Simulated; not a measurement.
# Ni4Nd2, PBE: a self-consistent calculation at fixed positions

Program: an electronic-structure code (development build), plane waves with its own PAW datasets. The cell is a known structure type with other elements put in, then strained and with its atoms displaced. It was generated, and needn't be a real material.

## Input

Lengths are in Å, energies in eV and positions fractional. Keys for the starting density, mixing and convergence are left out.

```yaml
crystal:
  lattice:
    - [0.081475, 3.650485, 3.684702]
    - [3.834536, -0.060202, 3.826379]
    - [3.862381, 3.820007, -0.088047]
  atoms:
    - { symbol: Ni, position: [0.624577, 0.619481, 0.615954] }
    - { symbol: Ni, position: [0.111267, 0.618585, 0.632372] }
    - { symbol: Ni, position: [0.603192, 0.635995, 0.115437] }
    - { symbol: Ni, position: [0.610994, 0.13699, 0.630533] }
    - { symbol: Nd, position: [0.995687, 0.000503, 0.021135] }
    - { symbol: Nd, position: [0.25811, 0.25376, 0.238319] }
kpoints:
  mp_grid: { grid: [4, 4, 4], shift: [0.5, 0.0, 0.5] }
magnetization:
  spin_polarized: false
scf:
  occupations: { method: fermi_dirac }
  lower_state_search: "off"
hamiltonian:
  pseudopotentials: { kind: paw }
  xc: pbe
basis:
  ecutwfc: 420
```

## Result

- Free energy: -38019.4811 eV per cell, -6336.5802 eV per atom (its zero depends on the PAW datasets)
- Energy extrapolated to zero smearing: -38018.8947 eV per cell
- Valence electrons: 100
- k-points at the start of the run: 32
- Spin: not polarised

Electrons near each atom are the smooth valence density's integral over a sphere (radii in Å: Ni 1.38, Nd 1.40). The spheres may overlap, only waves up to 11 Å⁻¹ are summed, and the values aren't ionic charges.

| Atom | Electrons |
|---|---|
| Ni 1 | 17.47 |
| Ni 2 | 17.50 |
| Ni 3 | 17.46 |
| Ni 4 | 17.47 |
| Nd 5 | 11.64 |
| Nd 6 | 11.65 |

Long-wave Fourier components of the smooth valence density, as the integral over the cell of the density times exp(-iG·r), in electrons:

| h k l | d, Å | Re | Im |
|---|---|---|---|
| 0 0 1 | 4.486 | -11.1 | 12.3 |
| 0 1 0 | 4.442 | -13.8 | 11.7 |
| 1 1 1 | 4.348 | -11.7 | -14.7 |
| 1 0 0 | 4.225 | -14.7 | 11.4 |
| 0 1 1 | 3.806 | 3.01 | -1.64 |
| 1 1 0 | 3.794 | -0.49 | 0.77 |
| 1 0 1 | 3.759 | -1.90 | -1.32 |
| 0 1 -1 | 2.756 | 11.6 | 3.23 |
| 1 1 2 | 2.715 | 11.5 | -5.62 |
| 1 2 1 | 2.708 | 11.3 | 1.14 |
| 1 0 -1 | 2.667 | 10.9 | -1.62 |
| 1 -1 0 | 2.636 | 10.7 | -0.44 |
| 2 1 1 | 2.592 | 10.3 | 0.12 |
| 1 2 0 | 2.329 | 22.8 | 19.9 |

This state isn't known to be the ground state. Spin polarisation was switched off, and a magnetic state may lie much lower.
